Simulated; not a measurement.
# PbCu6O8, PBE +U: a self-consistent calculation at fixed positions

Program: an electronic-structure code (development build), plane waves with its own PAW datasets. The cell is strained, with displaced atoms. It was generated, and needn't be a real material.

## Input

Lengths are in Å, energies in eV and positions fractional. Keys for the starting density, mixing and convergence are left out.

```yaml
crystal:
  lattice:
    - [-0.000301, 4.335033, 4.340768]
    - [4.334481, 0.002931, 4.337536]
    - [4.334187, 4.331506, 0.003225]
  atoms:
    - { symbol: Pb, position: [0.975965, 0.996278, 0.047057] }
    - { symbol: Cu, position: [0.431658, 0.022232, 0.999877], spin: 1.0 }
    - { symbol: Cu, position: [0.454554, 0.980459, 0.509648], spin: 1.0 }
    - { symbol: Cu, position: [0.054444, 0.470742, 0.488521], spin: 1.0 }
    - { symbol: Cu, position: [0.002778, 0.525995, 0.99462], spin: 1.0 }
    - { symbol: Cu, position: [0.547187, 0.475676, 0.987983], spin: 1.0 }
    - { symbol: Cu, position: [0.007572, 0.995257, 0.514317], spin: 1.0 }
    - { symbol: O, position: [0.268733, 0.237039, 0.256185] }
    - { symbol: O, position: [0.748152, 0.719436, 0.786691] }
    - { symbol: O, position: [0.767752, 0.251391, 0.245977] }
    - { symbol: O, position: [0.221137, 0.759646, 0.264437] }
    - { symbol: O, position: [0.26343, 0.71946, 0.796436] }
    - { symbol: O, position: [0.735313, 0.233134, 0.767074] }
    - { symbol: O, position: [0.28031, 0.221827, 0.759575] }
    - { symbol: O, position: [0.777074, 0.754223, 0.226188] }
kpoints:
  mp_grid: { grid: [4, 4, 4], shift: [0.0, 0.0, 0.0] }
magnetization:
  spin_polarized: true
scf:
  occupations: { method: gaussian, width: 0.0115 }
hamiltonian:
  pseudopotentials: { kind: paw }
  xc: pbe
  hubbard:
    projectors: all-electron-ortho-atomic
    sites: [{ species: Cu, l: d, u_eff: 5.3 }]
basis:
  ecutwfc: 420
```

## Result

- Free energy: -56173.6092 eV per cell, -3744.9073 eV per atom (its zero depends on the PAW datasets)
- Energy extrapolated to zero smearing: -56173.6091 eV per cell
- Valence electrons: 176
- k-points at the start of the run: 36
- Spin: collinear
- Total spin moment of the cell: about -0.1 μB

Electrons near each atom are the smooth valence density's integral over a sphere (radii in Å: Pb 1.40, Cu 1.40, O 0.95). The spheres may overlap, only waves up to 11 Å⁻¹ are summed, and the values aren't ionic charges. The spin moments are the program's own, from other spheres that don't overlap.

| Atom | Electrons | Spin moment, μB |
|---|---|---|
| Pb 1 | 12.78 | 0.00 |
| Cu 2 | 19.17 | 0.50 |
| Cu 3 | 18.67 | -0.48 |
| Cu 4 | 18.52 | -0.49 |
| Cu 5 | 18.74 | 0.54 |
| Cu 6 | 18.84 | -0.52 |
| Cu 7 | 18.44 | 0.45 |
| O 8 | 5.65 | -0.21 |
| O 9 | 5.56 | -0.22 |
| O 10 | 5.67 | 0.03 |
| O 11 | 5.70 | 0.06 |
| O 12 | 5.62 | 0.06 |
| O 13 | 5.55 | 0.10 |
| O 14 | 5.69 | 0.08 |
| O 15 | 5.70 | 0.02 |

Long-wave Fourier components of the smooth valence density, as the integral over the cell of the density times exp(-iG·r), in electrons:

| h k l | d, Å | Re | Im |
|---|---|---|---|
| 1 0 0 | 5.008 | 12.3 | -11.9 |
| 1 1 1 | 5.007 | 10.7 | 1.24 |
| 0 1 0 | 5.003 | 11.3 | -2.51 |
| 0 0 1 | 5.003 | 14.1 | -0.21 |
| 1 1 0 | 4.338 | -20.5 | -4.77 |
| 0 1 1 | 4.335 | -23.3 | -1.48 |
| 1 0 1 | 4.332 | -21.0 | 3.63 |
| 2 1 1 | 3.067 | -22.3 | 2.35 |
| 1 0 -1 | 3.066 | -19.6 | 16.5 |
| 1 2 1 | 3.066 | -23.7 | -0.51 |
| 1 -1 0 | 3.064 | -18.6 | -14.9 |
| 1 1 2 | 3.064 | -20.8 | -11.4 |
| 0 1 -1 | 3.063 | -22.1 | 2.24 |
| 2 1 0 | 2.616 | 4.59 | 33.7 |

This state isn't known to be the ground state.
